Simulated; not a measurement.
# Cu2Ga2S4, PBE with spin-orbit coupling: a self-consistent calculation at fixed positions

Program: an electronic-structure code (development build), plane waves with its own PAW datasets. The cell matches entry 9009886 of the Crystallography Open Database, at 0.996 times its volume per atom.

## Input

Lengths are in Å, energies in eV and positions fractional. Keys for the starting density, mixing and convergence are left out.

```yaml
crystal:
  lattice:
    - [0.0, 5.339409, 0.0]
    - [5.339409, 0.0, 0.0]
    - [2.669704, 2.669704, -5.229314]
  atoms:
    - { symbol: Cu, position: [0.0, 0.0, 0.0], spin: 1, spin_axis: [0.41392, 0.41392, -0.81077] }
    - { symbol: Cu, position: [0.75, 0.25, 0.5], spin: 1, spin_axis: [0.41392, 0.41392, -0.81077] }
    - { symbol: Ga, position: [0.5, 0.5, 0.0] }
    - { symbol: Ga, position: [0.25, 0.75, 0.5] }
    - { symbol: S, position: [0.375, 0.37885, 0.75] }
    - { symbol: S, position: [0.62115, 0.125, 0.25] }
    - { symbol: S, position: [0.875, 0.87115, 0.75] }
    - { symbol: S, position: [0.12885, 0.625, 0.25] }
kpoints:
  mp_grid: { grid: [4, 4, 4], shift: [0.0, 0.0, 0.0] }
magnetization:
  noncollinear: true
  spin_orbit: true
scf:
  occupations: { method: fermi_dirac }
hamiltonian:
  pseudopotentials: { kind: paw_fr }
  xc: pbe
basis:
  ecutwfc: 420
```

## Result

- Free energy: -24430.1680 eV per cell, -3053.7710 eV per atom (its zero depends on the PAW datasets)
- Energy extrapolated to zero smearing: -24430.1675 eV per cell
- Valence electrons: 88
- k-points at the start of the run: 36
- Spin: spinor wavefunctions, with every site's spin moment under 0.01 μB

Electrons near each atom are the smooth valence density's integral over a sphere (radii in Å: Cu 1.40, Ga 1.40, S 1.32). The spheres may overlap, only waves up to 11 Å⁻¹ are summed, and the values aren't ionic charges.

| Atom | Electrons |
|---|---|
| Cu 1 | 18.82 |
| Cu 2 | 18.82 |
| Ga 3 | 12.41 |
| Ga 4 | 12.41 |
| S 5 | 5.48 |
| S 6 | 5.48 |
| S 7 | 5.48 |
| S 8 | 5.48 |

Long-wave Fourier components of the smooth valence density, as its integral over the cell times exp(-iG·r), in electrons:

| h k l | d, Å | Re | Im |
|---|---|---|---|
| 0 1 0 | 4.755 | 5.87 | -5.87 |
| 1 0 0 | 4.755 | 5.87 | 5.87 |
| 0 1 1 | 4.755 | 5.87 | 5.87 |
| 1 0 1 | 4.755 | 5.87 | -5.87 |
| 1 1 0 | 3.061 | 47.6 | 10.9 |
| 1 -1 1 | 3.061 | 47.6 | 10.9 |
| 1 -1 -1 | 3.061 | 47.6 | -10.9 |
| 1 1 2 | 3.061 | 47.6 | -10.9 |
| 0 1 -1 | 2.919 | 5.65 | 5.65 |
| 1 0 -1 | 2.919 | 5.65 | -5.65 |
| 0 1 2 | 2.919 | 5.65 | -5.65 |
| 1 0 2 | 2.919 | 5.65 | 5.65 |
| 0 2 1 | 2.670 | 36.1 | 0.00 |
| 2 0 1 | 2.670 | 36.1 | 0.00 |

This state isn't known to be the ground state.
